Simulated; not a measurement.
# Mn2K2P2O4Cl2Cd2Sb2, r2SCAN +U: a self-consistent calculation at fixed positions

Program: an electronic-structure code (development build), plane waves with its own PAW datasets. The cell is a stack of two films. It was generated, and needn't be a real material.

## Input

Lengths are in Å, energies in eV and positions fractional. Keys for the starting density, mixing and convergence are left out.

```yaml
crystal:
  lattice:
    - [6.465305, 0.147584, 0.2274]
    - [-0.090409, -4.202985, -0.183707]
    - [0.405045, 0.534153, 12.621682]
  atoms:
    - { symbol: Mn, position: [0.725986, 0.811974, 0.296118] }
    - { symbol: Mn, position: [0.766054, 0.293805, 0.093084] }
    - { symbol: K, position: [0.381357, 0.836984, 0.089429] }
    - { symbol: K, position: [0.104101, 0.254067, 0.30943] }
    - { symbol: P, position: [0.953, 0.818602, 0.10511] }
    - { symbol: P, position: [0.535461, 0.305212, 0.32135] }
    - { symbol: O, position: [0.281262, 0.030407, 0.740922] }
    - { symbol: O, position: [0.189997, 0.601635, 0.871789] }
    - { symbol: O, position: [0.444654, 0.038466, 0.506949] }
    - { symbol: O, position: [0.267736, 0.600511, 0.604261] }
    - { symbol: Cl, position: [0.817387, 0.542831, 0.716256] }
    - { symbol: Cl, position: [0.661374, 0.069489, 0.893454] }
    - { symbol: Cd, position: [0.416515, 0.54571, 0.767604] }
    - { symbol: Cd, position: [0.032312, 0.049959, 0.865842] }
    - { symbol: Sb, position: [0.182772, 0.051826, 0.601712] }
    - { symbol: Sb, position: [0.577886, 0.589713, 0.492105] }
kpoints:
  mp_grid: { grid: [3, 4, 2], shift: [0.0, 0.0, 0.5] }
magnetization:
  spin_polarized: false
scf:
  occupations: { method: fermi_dirac }
  lower_state_search: "off"
hamiltonian:
  pseudopotentials: { kind: paw }
  xc: r2scan
  hubbard:
    projectors: all-electron-ortho-atomic
    sites: [{ species: Mn, l: d, u_eff: 2.92 }]
basis:
  ecutwfc: 500
```

## Result

- Free energy: -46377.4079 eV per cell, -2898.5880 eV per atom (its zero depends on the PAW datasets)
- Energy extrapolated to zero smearing: -46377.3529 eV per cell
- Valence electrons: 166
- k-points at the start of the run: 12
- Spin: not polarised

Electrons near each atom are the smooth valence density's integral over a sphere (radii in Å: Mn 1.40, K 1.40, P 1.39, O 0.95, Cl 1.28, Cd 1.40, Sb 1.40). The spheres may overlap, only waves up to 11 Å⁻¹ are summed, and the values aren't ionic charges.

| Atom | Electrons |
|---|---|
| Mn 1 | 14.20 |
| Mn 2 | 14.09 |
| K 3 | 7.88 |
| K 4 | 7.89 |
| P 5 | 4.42 |
| P 6 | 4.63 |
| O 7 | 5.76 |
| O 8 | 5.64 |
| O 9 | 5.73 |
| O 10 | 5.71 |
| Cl 11 | 6.21 |
| Cl 12 | 6.25 |
| Cd 13 | 18.93 |
| Cd 14 | 18.69 |
| Sb 15 | 13.46 |
| Sb 16 | 13.04 |

Eigenvalues of the Hubbard occupation matrices (for one spin):

- Mn 1 3d: 0.06 0.11 0.83 0.94 0.96
- Mn 2 3d: 0.07 0.13 0.82 0.89 0.97

Long-wave Fourier components of the smooth valence density, as its integral over the cell times exp(-iG·r), in electrons:

| h k l | d, Å | Re | Im |
|---|---|---|---|
| 0 0 1 | 12.566 | 0.06 | 24.9 |
| 1 0 0 | 6.451 | -9.95 | -6.69 |
| 0 0 2 | 6.283 | -15.9 | 5.67 |
| 1 0 1 | 5.895 | 58.5 | 12.3 |
| 1 0 -1 | 5.594 | -16.9 | 9.39 |
| 1 0 2 | 4.653 | -9.28 | 11.8 |
| 1 0 -2 | 4.363 | 0.28 | -2.06 |
| 0 1 0 | 4.189 | 7.00 | 3.78 |
| 0 0 3 | 4.189 | -17.0 | -2.38 |
| 0 1 -1 | 4.077 | 9.99 | -5.61 |
| 0 1 1 | 3.878 | 7.47 | -12.6 |
| 0 1 -2 | 3.628 | 9.29 | -11.1 |
| 1 0 3 | 3.621 | 15.8 | 29.2 |
| 1 -1 0 | 3.579 | 25.0 | 9.05 |

This state isn't known to be the ground state.
